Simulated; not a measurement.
# ErHg, a composed functional: a self-consistent calculation at fixed positions

Program: an electronic-structure code (development build), plane waves with its own PAW datasets. The cell is a known structure type with other elements put in, at an estimated volume. It was generated, and needn't be a real material.

## Input

Lengths are in Å, energies in eV and positions fractional. Keys for the starting density, mixing and convergence are left out.

```yaml
crystal:
  lattice:
    - [3.636245, 0.0, 0.0]
    - [0.0, 3.636245, 0.0]
    - [0.0, 0.0, 3.636245]
  atoms:
    - { symbol: Er, position: [0.5, 0.5, 0.5] }
    - { symbol: Hg, position: [0.0, 0.0, 0.0] }
kpoints:
  mp_grid: { grid: [3, 3, 3], shift: [0, 0, 0] }
magnetization:
  spin_polarized: false
scf:
  occupations: { method: fermi_dirac, width: 0.0511 }
hamiltonian:
  pseudopotentials: { kind: paw }
  xc:
    exchange: pbe
    correlation: pbe
    exx: { coeff: 0.145, omega: 0.266 }
basis:
  ecutwfc: 420
```

## Result

The hybrid ran on the mesh above. Its free energy and density were then corrected to a 5×5×5 mesh, by adding the change that a PBE run showed between the two meshes.

- Free energy: -25900.6454 eV per cell, -12950.3227 eV per atom (its zero depends on the PAW datasets)
- Valence electrons: 42
- Spin: not polarised

Electrons near each atom are the smooth valence density's integral over a sphere (radii in Å: Er 1.40, Hg 1.40). The spheres may overlap, only waves up to 11 Å⁻¹ are summed, and the values aren't ionic charges.

| Atom | Electrons |
|---|---|
| Er 1 | 20.06 |
| Hg 2 | 18.74 |

Long-wave Fourier components of the smooth valence density, as its integral over the cell times exp(-iG·r), in electrons:

| h k l | d, Å | Re | Im |
|---|---|---|---|
| 0 0 1 | 3.636 | -1.89 | 0.00 |
| 0 1 0 | 3.636 | -1.89 | 0.00 |
| 1 0 0 | 3.636 | -1.82 | 0.00 |
| 0 1 1 | 2.571 | 23.8 | 0.00 |
| 0 1 -1 | 2.571 | 23.8 | 0.00 |
| 1 0 1 | 2.571 | 23.9 | 0.00 |
| 1 0 -1 | 2.571 | 23.9 | 0.00 |
| 1 1 0 | 2.571 | 23.9 | 0.00 |
| 1 -1 0 | 2.571 | 23.9 | 0.00 |
| 1 1 1 | 2.099 | -2.68 | 0.00 |
| 1 1 -1 | 2.099 | -2.68 | 0.00 |
| 1 -1 1 | 2.099 | -2.68 | 0.00 |
| 1 -1 -1 | 2.099 | -2.68 | 0.00 |
| 0 0 2 | 1.818 | 15.7 | 0.00 |

A later search on this cell and these settings reached a lower state, so the state above isn't the ground state.
